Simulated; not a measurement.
# LaSe, a composed functional: a self-consistent calculation at fixed positions

Program: an electronic-structure code (development build), plane waves with its own PAW datasets. The cell is a known structure type with other elements put in, at an estimated volume. It was generated, and needn't be a real material.

## Input

Lengths are in Å, energies in eV and positions fractional. Keys for the starting density, mixing and convergence are left out.

```yaml
crystal:
  lattice:
    - [0.0, 3.055963, 3.055963]
    - [3.055963, 0.0, 3.055963]
    - [3.055963, 3.055963, 0.0]
  atoms:
    - { symbol: La, position: [0.0, 0.0, 0.0] }
    - { symbol: Se, position: [0.5, 0.5, 0.5] }
kpoints:
  mp_grid: { grid: [5, 5, 5], shift: [0.0, 0.0, 0.0] }
magnetization:
  spin_polarized: false
scf:
  occupations: { method: tetrahedron }
  lower_state_search: "off"
hamiltonian:
  pseudopotentials: { kind: paw }
  xc: { exchange: { rpw86: 0.49, pbe: 0.51 }, correlation: pbe }
basis:
  ecutwfc: 420
```

## Result

- Free energy: -11767.3883 eV per cell, -5883.6941 eV per atom (its zero depends on the PAW datasets)
- Valence electrons: 27
- k-points at the start of the run: 10
- Spin: not polarised

Electrons near each atom are the smooth valence density's integral over a sphere (radii in Å: La 1.40, Se 1.40). The spheres may overlap, only waves up to 11 Å⁻¹ are summed, and the values aren't ionic charges.

| Atom | Electrons |
|---|---|
| La 1 | 8.22 |
| Se 2 | 15.13 |

Long-wave Fourier components of the smooth valence density, as its integral over the cell times exp(-iG·r), in electrons:

| h k l | d, Å | Re | Im |
|---|---|---|---|
| 0 0 1 | 3.529 | -6.93 | 0.00 |
| 0 1 0 | 3.529 | -6.93 | 0.00 |
| 1 0 0 | 3.529 | -6.93 | 0.00 |
| 1 1 1 | 3.529 | -6.93 | 0.00 |
| 0 1 1 | 3.056 | 15.2 | 0.00 |
| 1 0 1 | 3.056 | 15.2 | 0.00 |
| 1 1 0 | 3.056 | 15.2 | 0.00 |
| 0 1 -1 | 2.161 | 10.2 | 0.00 |
| 1 0 -1 | 2.161 | 10.2 | 0.00 |
| 1 1 2 | 2.161 | 10.2 | 0.00 |
| 1 2 1 | 2.161 | 10.2 | 0.00 |
| 1 -1 0 | 2.161 | 10.2 | 0.00 |
| 2 1 1 | 2.161 | 10.2 | 0.00 |
| 0 1 2 | 1.843 | -6.09 | 0.00 |

This state isn't known to be the ground state.
